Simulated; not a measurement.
# RuCo3B2, PBE with spin-orbit coupling: a self-consistent calculation at fixed positions

Program: an electronic-structure code (development build), plane waves with its own PAW datasets. The cell is a known structure type with other elements put in, then strained and with its atoms displaced. It was generated, and needn't be a real material.

## Input

Lengths are in Å, energies in eV and positions fractional. Keys for the starting density, mixing and convergence are left out.

```yaml
crystal:
  lattice:
    - [4.714287, -0.031317, 0.110838]
    - [-2.384265, 4.034698, -0.026744]
    - [0.067491, 0.020162, 2.767158]
  atoms:
    - { symbol: Ru, position: [0.004141, 0.010358, 0.98707], spin: 2, spin_axis: [0.02438, 0.00728, 0.99968] }
    - { symbol: Co, position: [0.525322, 0.02295, 0.494918], spin: 3, spin_axis: [0.02438, 0.00728, 0.99968] }
    - { symbol: Co, position: [0.524897, 0.535269, 0.522419], spin: 3, spin_axis: [0.02438, 0.00728, 0.99968] }
    - { symbol: Co, position: [0.999821, 0.494968, 0.466929], spin: 3, spin_axis: [0.02438, 0.00728, 0.99968] }
    - { symbol: B, position: [0.321754, 0.669681, 0.021549] }
    - { symbol: B, position: [0.670189, 0.319266, 0.972062] }
kpoints:
  mp_grid: { grid: [5, 5, 6], shift: [0.5, 0.5, 0.5] }
magnetization:
  noncollinear: true
  spin_orbit: true
scf:
  occupations: { method: fermi_dirac }
hamiltonian:
  pseudopotentials: { kind: paw_fr }
  xc: pbe
basis:
  ecutwfc: 420
```

## Result

- Free energy: -21570.0532 eV per cell, -3595.0089 eV per atom (its zero depends on the PAW datasets)
- Energy extrapolated to zero smearing: -21569.9497 eV per cell
- Valence electrons: 73
- k-points at the start of the run: 150
- Spin: spinor wavefunctions, with every site's spin moment under 0.01 μB

Electrons near each atom are the smooth valence density's integral over a sphere (radii in Å: Ru 1.40, Co 1.39, B 1.15). The spheres may overlap, only waves up to 11 Å⁻¹ are summed, and the values aren't ionic charges.

| Atom | Electrons |
|---|---|
| Ru 1 | 15.15 |
| Co 2 | 18.30 |
| Co 3 | 17.92 |
| Co 4 | 18.28 |
| B 5 | 3.68 |
| B 6 | 3.82 |

Long-wave Fourier components of the smooth valence density, as its integral over the cell times exp(-iG·r), in electrons:

| h k l | d, Å | Re | Im |
|---|---|---|---|
| 1 -1 0 | 4.088 | -4.67 | 2.08 |
| 1 0 0 | 4.039 | -3.79 | 4.16 |
| 0 1 0 | 4.018 | -3.94 | -0.22 |
| 0 0 1 | 2.765 | -24.6 | -0.42 |
| 2 -1 0 | 2.355 | -1.92 | -0.45 |
| 1 -2 0 | 2.343 | -1.36 | -4.52 |
| 1 0 1 | 2.335 | 16.7 | -6.47 |
| 1 -1 1 | 2.327 | 17.1 | 3.80 |
| 1 1 0 | 2.315 | -2.20 | -1.60 |
| 0 1 1 | 2.294 | 16.3 | 0.04 |
| 0 1 -1 | 2.262 | 16.4 | -1.88 |
| 1 -1 -1 | 2.255 | 16.3 | -5.43 |
| 1 0 -1 | 2.231 | 16.8 | -0.69 |
| 2 -2 0 | 2.044 | 34.7 | 0.91 |

This state isn't known to be the ground state.
